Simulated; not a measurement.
# NBa2H, r2SCAN: a self-consistent calculation at fixed positions

Program: an electronic-structure code (development build), plane waves with its own PAW datasets. The cell matches entry 4030485 of the Crystallography Open Database, at 1.031 times its volume per atom.

## Input

Lengths are in Å, energies in eV and positions fractional. Keys for the starting density, mixing and convergence are left out.

```yaml
crystal:
  lattice:
    - [4.067451, 0.0, 0.0]
    - [-2.033726, 3.522518, 0.0]
    - [0.0, -2.348342, 6.901331]
  atoms:
    - { symbol: "N", position: [0.5, 0.0, 0.5] }
    - { symbol: Ba, position: [0.24004, 0.48008, 0.72012] }
    - { symbol: Ba, position: [0.75996, 0.51992, 0.27988] }
    - { symbol: H, position: [0.0, 0.0, 0.0] }
kpoints:
  mp_grid: { grid: [5, 5, 3], shift: [0.0, 0.5, 0.5] }
magnetization:
  spin_polarized: false
scf:
  occupations: { method: fermi_dirac, width: 0.0161 }
  lower_state_search: "off"
hamiltonian:
  pseudopotentials: { kind: paw }
  xc: r2scan
basis:
  ecutwfc: 500
```

## Result

- Free energy: -12332.3267 eV per cell, -3083.0817 eV per atom (its zero depends on the PAW datasets)
- Energy extrapolated to zero smearing: -12332.3267 eV per cell
- Valence electrons: 26
- k-points at the start of the run: 24
- Spin: not polarised

Electrons near each atom are the smooth valence density's integral over a sphere (radii in Å: N 1.02, Ba 1.40, H 0.66). The spheres may overlap, only waves up to 11 Å⁻¹ are summed, and the values aren't ionic charges.

| Atom | Electrons |
|---|---|
| N 1 | 4.66 |
| Ba 2 | 7.40 |
| Ba 3 | 7.40 |
| H 4 | 0.61 |

Long-wave Fourier components of the smooth valence density, as its integral over the cell times exp(-iG·r), in electrons:

| h k l | d, Å | Re | Im |
|---|---|---|---|
| 0 0 1 | 6.901 | -6.92 | 0.00 |
| 0 1 -1 | 3.473 | -2.59 | 0.00 |
| 1 0 0 | 3.473 | -2.59 | 0.00 |
| 1 -1 0 | 3.473 | -2.59 | 0.00 |
| 0 0 2 | 3.451 | -3.14 | 0.00 |
| 0 1 0 | 3.335 | -3.35 | 0.00 |
| 1 0 -1 | 3.335 | -3.35 | 0.00 |
| 1 -1 1 | 3.335 | -3.35 | 0.00 |
| 0 1 -2 | 2.912 | 10.7 | 0.00 |
| 1 0 1 | 2.912 | 10.7 | 0.00 |
| 1 -1 -1 | 2.912 | 10.7 | 0.00 |
| 0 1 1 | 2.683 | -0.78 | 0.00 |
| 1 -1 2 | 2.683 | -0.78 | 0.00 |
| 1 0 -2 | 2.683 | -0.78 | 0.00 |

This state isn't known to be the ground state.
